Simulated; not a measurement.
# Na4F4, r2SCAN: a self-consistent calculation at fixed positions

Program: an electronic-structure code (development build), plane waves with its own PAW datasets. The cell is disordered. It was generated, and needn't be a real material.

## Input

Lengths are in Å, energies in eV and positions fractional. Keys for the starting density, mixing and convergence are left out.

```yaml
crystal:
  lattice:
    - [5.114894, 0.461063, 0.213903]
    - [-0.312496, 4.91054, 0.373533]
    - [-0.567573, 0.663158, 4.624297]
  atoms:
    - { symbol: Na, position: [0.947036, 0.502423, 0.491527] }
    - { symbol: Na, position: [0.27074, 0.026702, 0.394528] }
    - { symbol: Na, position: [0.26527, 0.650449, 0.980765] }
    - { symbol: Na, position: [0.705898, 0.233567, 0.033169] }
    - { symbol: F, position: [0.723884, 0.848323, 0.838383] }
    - { symbol: F, position: [0.521821, 0.419458, 0.380782] }
    - { symbol: F, position: [0.366603, 0.357991, 0.669955] }
    - { symbol: F, position: [0.986086, 0.033448, 0.77338] }
kpoints:
  mp_grid: { grid: [4, 4, 4], shift: [0.5, 0.5, 0.5] }
magnetization:
  spin_polarized: false
scf:
  occupations: { method: fermi_dirac }
  lower_state_search: "off"
hamiltonian:
  pseudopotentials: { kind: paw }
  xc: r2scan
basis:
  ecutwfc: 500
```

## Result

- Free energy: -9192.3146 eV per cell, -1149.0393 eV per atom (its zero depends on the PAW datasets)
- Energy extrapolated to zero smearing: -9192.2873 eV per cell
- Valence electrons: 64
- k-points at the start of the run: 32
- Spin: not polarised

Electrons near each atom are the smooth valence density's integral over a sphere (radii in Å: Na 1.40, F 0.96). The spheres may overlap, only waves up to 11 Å⁻¹ are summed, and the values aren't ionic charges.

| Atom | Electrons |
|---|---|
| Na 1 | 8.31 |
| Na 2 | 8.25 |
| Na 3 | 8.35 |
| Na 4 | 8.37 |
| F 5 | 6.73 |
| F 6 | 6.80 |
| F 7 | 6.79 |
| F 8 | 6.77 |

Long-wave Fourier components of the smooth valence density, as its integral over the cell times exp(-iG·r), in electrons:

| h k l | d, Å | Re | Im |
|---|---|---|---|
| 1 0 0 | 5.123 | -2.15 | -2.30 |
| 0 1 0 | 4.806 | -3.50 | -6.93 |
| 0 0 1 | 4.575 | -1.92 | 7.65 |
| 0 1 1 | 3.763 | 2.88 | 11.3 |
| 1 1 0 | 3.587 | 9.04 | 7.04 |
| 1 0 -1 | 3.547 | 0.81 | 1.37 |
| 1 -1 0 | 3.429 | 2.23 | -3.87 |
| 1 0 1 | 3.292 | -4.74 | 13.4 |
| 1 -1 -1 | 3.071 | 3.78 | 4.27 |
| 1 1 1 | 2.996 | 5.80 | 7.73 |
| 0 1 -1 | 2.995 | 9.36 | 1.79 |
| 1 1 -1 | 2.677 | 22.0 | 11.7 |
| 2 0 0 | 2.562 | -8.11 | 6.00 |
| 1 -1 1 | 2.502 | -18.4 | 24.3 |

This state isn't known to be the ground state.
